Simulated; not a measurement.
# Dy2O2I2, PBE with spin-orbit coupling: a self-consistent calculation at fixed positions

Program: an electronic-structure code (development build), plane waves with its own PAW datasets. The cell is a known structure type with other elements put in, at an estimated volume. It was generated, and needn't be a real material.

## Input

Lengths are in Å, energies in eV and positions fractional. Keys for the starting density, mixing and convergence are left out.

```yaml
crystal:
  lattice:
    - [4.064105, 0.0, 0.0]
    - [0.0, 4.064105, 0.0]
    - [0.0, 0.0, 9.112905]
  atoms:
    - { symbol: Dy, position: [0.0, 0.5, 0.131], spin: 5, spin_axis: [0.0, 0.0, 1.0] }
    - { symbol: Dy, position: [0.5, 0.0, 0.869], spin: 5, spin_axis: [0.0, 0.0, 1.0] }
    - { symbol: O, position: [0.0, 0.0, 0.0] }
    - { symbol: O, position: [0.5, 0.5, 0.0] }
    - { symbol: I, position: [0.0, 0.5, 0.672] }
    - { symbol: I, position: [0.5, 0.0, 0.328] }
kpoints:
  mp_grid: { grid: [5, 5, 2], shift: [0.0, 0.0, 0.0] }
magnetization:
  noncollinear: true
  spin_orbit: true
scf:
  occupations: { method: fermi_dirac }
hamiltonian:
  pseudopotentials: { kind: paw_fr }
  xc: pbe
basis:
  ecutwfc: 420
```

## Result

- Free energy: -37411.8540 eV per cell, -6235.3090 eV per atom (its zero depends on the PAW datasets)
- Energy extrapolated to zero smearing: -37411.7483 eV per cell
- Valence electrons: 86
- k-points at the start of the run: 12
- Spin: spinor wavefunctions
- Total spin moment of the cell: about (0.0, 0.0, 9.8) μB

Electrons near each atom are the smooth valence density's integral over a sphere (radii in Å: Dy 1.40, O 0.95, I 1.40). The spheres may overlap, only waves up to 11 Å⁻¹ are summed, and the values aren't ionic charges. The spin moments are the program's own, under a smooth weight round each atom that overlaps its neighbours', so an atom can show some of a neighbour's spin and they needn't add up to the total.

| Atom | Electrons | Spin moment (x, y, z), μB |
|---|---|---|
| Dy 1 | 17.69 | 0.00, 0.00, 4.60 |
| Dy 2 | 17.69 | 0.00, 0.00, 4.60 |
| O 3 | 5.65 | 0.00, 0.00, 0.16 |
| O 4 | 5.65 | 0.00, 0.00, 0.16 |
| I 5 | 15.12 | 0.00, 0.00, 0.01 |
| I 6 | 15.12 | 0.00, 0.00, 0.01 |

Long-wave Fourier components of the smooth valence density, as its integral over the cell times exp(-iG·r), in electrons:

| h k l | d, Å | Re | Im |
|---|---|---|---|
| 0 0 1 | 9.113 | 22.1 | 0.00 |
| 0 0 2 | 4.556 | -6.23 | 0.00 |
| 0 1 1 | 3.712 | 0.00 | -0.19 |
| 0 1 -1 | 3.712 | 0.00 | 0.19 |
| 1 0 1 | 3.712 | 0.00 | 0.19 |
| 1 0 -1 | 3.712 | 0.00 | -0.19 |
| 0 0 3 | 3.038 | 9.62 | 0.00 |
| 0 1 2 | 3.033 | 0.00 | 42.2 |
| 0 1 -2 | 3.033 | 0.00 | -42.2 |
| 1 0 2 | 3.033 | 0.00 | -42.2 |
| 1 0 -2 | 3.033 | 0.00 | 42.2 |
| 1 1 0 | 2.874 | -34.8 | 0.00 |
| 1 -1 0 | 2.874 | -34.8 | 0.00 |
| 1 1 1 | 2.741 | 1.35 | 0.00 |

This state isn't known to be the ground state. An open f shell has many self-consistent states, and a run often ends in a higher one.
